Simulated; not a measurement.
# GeSrP2O7, r2SCAN: a self-consistent calculation at fixed positions

Program: an electronic-structure code (development build), plane waves with its own PAW datasets. The cell is a crystal's, with a point defect. It was generated, and needn't be a real material.

## Input

Lengths are in Å, energies in eV and positions fractional. Keys for the starting density, mixing and convergence are left out.

```yaml
crystal:
  lattice:
    - [3.992189, 2.57165, -0.003075]
    - [3.995413, -2.576652, 0.001499]
    - [0.530664, 0.006285, -7.451869]
  atoms:
    - { symbol: Ge, position: [0.920836, 0.069082, 0.973649] }
    - { symbol: Sr, position: [0.02939, 0.010207, 0.512342] }
    - { symbol: P, position: [0.364283, 0.361772, 0.80373] }
    - { symbol: P, position: [0.66326, 0.628179, 0.196783] }
    - { symbol: O, position: [0.232315, 0.217472, 0.941849] }
    - { symbol: O, position: [0.76896, 0.754825, 0.034384] }
    - { symbol: O, position: [0.27536, 0.33093, 0.598964] }
    - { symbol: O, position: [0.715501, 0.711815, 0.410781] }
    - { symbol: O, position: [0.741786, 0.219352, 0.800326] }
    - { symbol: O, position: [0.765041, 0.278162, 0.179357] }
    - { symbol: O, position: [0.211526, 0.714745, 0.794782] }
kpoints:
  mp_grid: { grid: [4, 4, 3], shift: [0.5, 0.0, 0.0] }
magnetization:
  spin_polarized: false
scf:
  occupations: { method: fermi_dirac }
  lower_state_search: "off"
hamiltonian:
  pseudopotentials: { kind: paw }
  xc: r2scan
total_charge: 2
basis:
  ecutwfc: 500
```

## Result

- Free energy: -13371.1794 eV per cell, -1215.5618 eV per atom (its zero depends on the PAW datasets)
- Energy extrapolated to zero smearing: -13371.1424 eV per cell
- Valence electrons: 74
- k-points at the start of the run: 24
- Spin: not polarised

Electrons near each atom are the smooth valence density's integral over a sphere (radii in Å: Ge 1.40, Sr 1.40, P 1.39, O 0.95). The spheres may overlap, only waves up to 11 Å⁻¹ are summed, and the values aren't ionic charges.

| Atom | Electrons |
|---|---|
| Ge 1 | 14.71 |
| Sr 2 | 7.92 |
| P 3 | 9.19 |
| P 4 | 7.55 |
| O 5 | 6.02 |
| O 6 | 5.92 |
| O 7 | 5.70 |
| O 8 | 5.52 |
| O 9 | 6.09 |
| O 10 | 5.90 |
| O 11 | 5.86 |

Long-wave Fourier components of the smooth valence density, as its integral over the cell times exp(-iG·r), in electrons:

| h k l | d, Å | Re | Im |
|---|---|---|---|
| 0 0 1 | 7.452 | 13.8 | 9.85 |
| 0 1 0 | 4.327 | 9.21 | -9.85 |
| 1 0 0 | 4.321 | 13.6 | 9.53 |
| 1 1 0 | 3.984 | 11.3 | 1.51 |
| 1 0 1 | 3.805 | 21.2 | 11.0 |
| 0 1 1 | 3.804 | 13.6 | -4.26 |
| 0 0 2 | 3.726 | 12.8 | 5.35 |
| 0 1 -1 | 3.683 | -0.77 | -8.69 |
| 1 0 -1 | 3.675 | -9.56 | 6.04 |
| 1 1 1 | 3.622 | -3.60 | 7.40 |
| 1 1 -1 | 3.413 | 16.6 | -5.18 |
| 1 0 2 | 2.880 | 12.0 | 3.49 |
| 0 1 2 | 2.877 | 10.5 | 4.26 |
| 1 1 2 | 2.823 | -4.77 | -0.04 |

This state isn't known to be the ground state.
